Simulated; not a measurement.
# RhTi, a composed functional: a self-consistent calculation at fixed positions

Program: an electronic-structure code (development build), plane waves with its own PAW datasets. The cell is a known structure type with other elements put in, then strained and with its atoms displaced. It was generated, and needn't be a real material.

## Input

Lengths are in Å, energies in eV and positions fractional. Keys for the starting density, mixing and convergence are left out.

```yaml
crystal:
  lattice:
    - [3.069488, 0.001809, 0.002732]
    - [0.001809, 3.065364, -0.001571]
    - [0.002732, -0.001571, 3.067627]
  atoms:
    - { symbol: Rh, position: [0.01158, 0.003388, 0.966866] }
    - { symbol: Ti, position: [0.487439, 0.520882, 0.523839] }
kpoints:
  mp_grid: { grid: [6, 6, 6], shift: [0.5, 0.0, 0.0] }
magnetization:
  spin_polarized: false
scf:
  occupations: { method: gaussian, width: 0.0394 }
  lower_state_search: "off"
hamiltonian:
  pseudopotentials: { kind: paw }
  xc:
    exchange: { pbe: { weight: 1.0, kappa: 0.467, mu: 0.1278 } }
    correlation: lda
basis:
  ecutwfc: 420
```

## Result

- Free energy: -8873.9080 eV per cell, -4436.9540 eV per atom (its zero depends on the PAW datasets)
- Energy extrapolated to zero smearing: -8873.9070 eV per cell
- Valence electrons: 29
- k-points at the start of the run: 108
- Spin: not polarised

Electrons near each atom are the smooth valence density's integral over a sphere (radii in Å: Rh 1.40, Ti 1.40). The spheres may overlap, only waves up to 11 Å⁻¹ are summed, and the values aren't ionic charges.

| Atom | Electrons |
|---|---|
| Rh 1 | 16.53 |
| Ti 2 | 11.23 |

Long-wave Fourier components of the smooth valence density, as its integral over the cell times exp(-iG·r), in electrons:

| h k l | d, Å | Re | Im |
|---|---|---|---|
| 1 0 0 | 3.070 | 3.52 | -1.40 |
| 0 0 1 | 3.068 | 3.34 | 3.41 |
| 0 1 0 | 3.065 | 3.57 | 0.75 |
| 1 0 1 | 2.172 | 12.7 | 0.64 |
| 1 1 0 | 2.170 | 12.8 | -0.98 |
| 0 1 -1 | 2.170 | 12.6 | -1.61 |
| 1 0 -1 | 2.168 | 12.4 | -0.88 |
| 1 -1 0 | 2.168 | 12.7 | 0.72 |
| 0 1 1 | 2.167 | 12.4 | -0.08 |
| 1 1 1 | 1.772 | 1.35 | 1.42 |
| 1 -1 1 | 1.772 | 1.24 | 0.59 |
| 1 1 -1 | 1.771 | 1.07 | -1.98 |
| 1 -1 -1 | 1.769 | 1.37 | -2.79 |
| 2 0 0 | 1.535 | 7.04 | -0.09 |

This state isn't known to be the ground state.
